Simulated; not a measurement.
# BaMg2Li2Si2, r2SCAN: a self-consistent calculation at fixed positions

Program: an electronic-structure code (development build), plane waves with its own PAW datasets. The cell is strained, with displaced atoms. It was generated, and needn't be a real material.

## Input

Lengths are in Å, energies in eV and positions fractional. Keys for the starting density, mixing and convergence are left out.

```yaml
crystal:
  lattice:
    - [2.254879, 3.937596, -0.015927]
    - [-2.208711, 3.910941, -0.055719]
    - [-2.148618, 1.216294, 8.423509]
  atoms:
    - { symbol: Ba, position: [0.009029, 0.011532, 0.998508] }
    - { symbol: Mg, position: [0.831137, 0.326326, 0.605787] }
    - { symbol: Mg, position: [0.167801, 0.664787, 0.415914] }
    - { symbol: Li, position: [0.417424, 0.122575, 0.29159] }
    - { symbol: Li, position: [0.555135, 0.831398, 0.713327] }
    - { symbol: Si, position: [0.769484, 0.495938, 0.271881] }
    - { symbol: Si, position: [0.231151, 0.533918, 0.726532] }
kpoints:
  mp_grid: { grid: [5, 5, 2], shift: [0.5, 0.5, 0.0] }
magnetization:
  spin_polarized: false
scf:
  occupations: { method: fermi_dirac }
  lower_state_search: "off"
hamiltonian:
  pseudopotentials: { kind: paw }
  xc: r2scan
basis:
  ecutwfc: 500
```

## Result

- Free energy: -11507.6100 eV per cell, -1643.9443 eV per atom (its zero depends on the PAW datasets)
- Energy extrapolated to zero smearing: -11507.5973 eV per cell
- Valence electrons: 44
- k-points at the start of the run: 26
- Spin: not polarised

Electrons near each atom are the smooth valence density's integral over a sphere (radii in Å: Ba 1.40, Mg 1.40, Li 1.40, Si 1.40). The spheres may overlap, only waves up to 11 Å⁻¹ are summed, and the values aren't ionic charges.

| Atom | Electrons |
|---|---|
| Ba 1 | 7.38 |
| Mg 2 | 9.03 |
| Mg 3 | 9.02 |
| Li 4 | 2.89 |
| Li 5 | 2.91 |
| Si 6 | 3.27 |
| Si 7 | 3.34 |

Long-wave Fourier components of the smooth valence density, as its integral over the cell times exp(-iG·r), in electrons:

| h k l | d, Å | Re | Im |
|---|---|---|---|
| 0 0 1 | 8.453 | -9.39 | 1.13 |
| 0 0 2 | 4.227 | 2.99 | -0.62 |
| 1 1 0 | 3.888 | 9.58 | -1.26 |
| 1 0 0 | 3.858 | 9.37 | -0.61 |
| 0 1 1 | 3.801 | 15.2 | -1.41 |
| 1 1 1 | 3.729 | 4.42 | 0.38 |
| 1 0 -1 | 3.721 | 4.83 | 0.08 |
| 0 1 0 | 3.718 | -4.01 | 0.18 |
| 1 1 -1 | 3.364 | -7.24 | -2.48 |
| 1 0 1 | 3.331 | -6.98 | 0.63 |
| 0 1 2 | 3.261 | -8.38 | 1.06 |
| 0 1 -1 | 3.108 | 5.32 | -0.09 |
| 1 0 -2 | 3.082 | -2.70 | -1.25 |
| 1 1 2 | 3.076 | -2.24 | 0.85 |

This state isn't known to be the ground state.
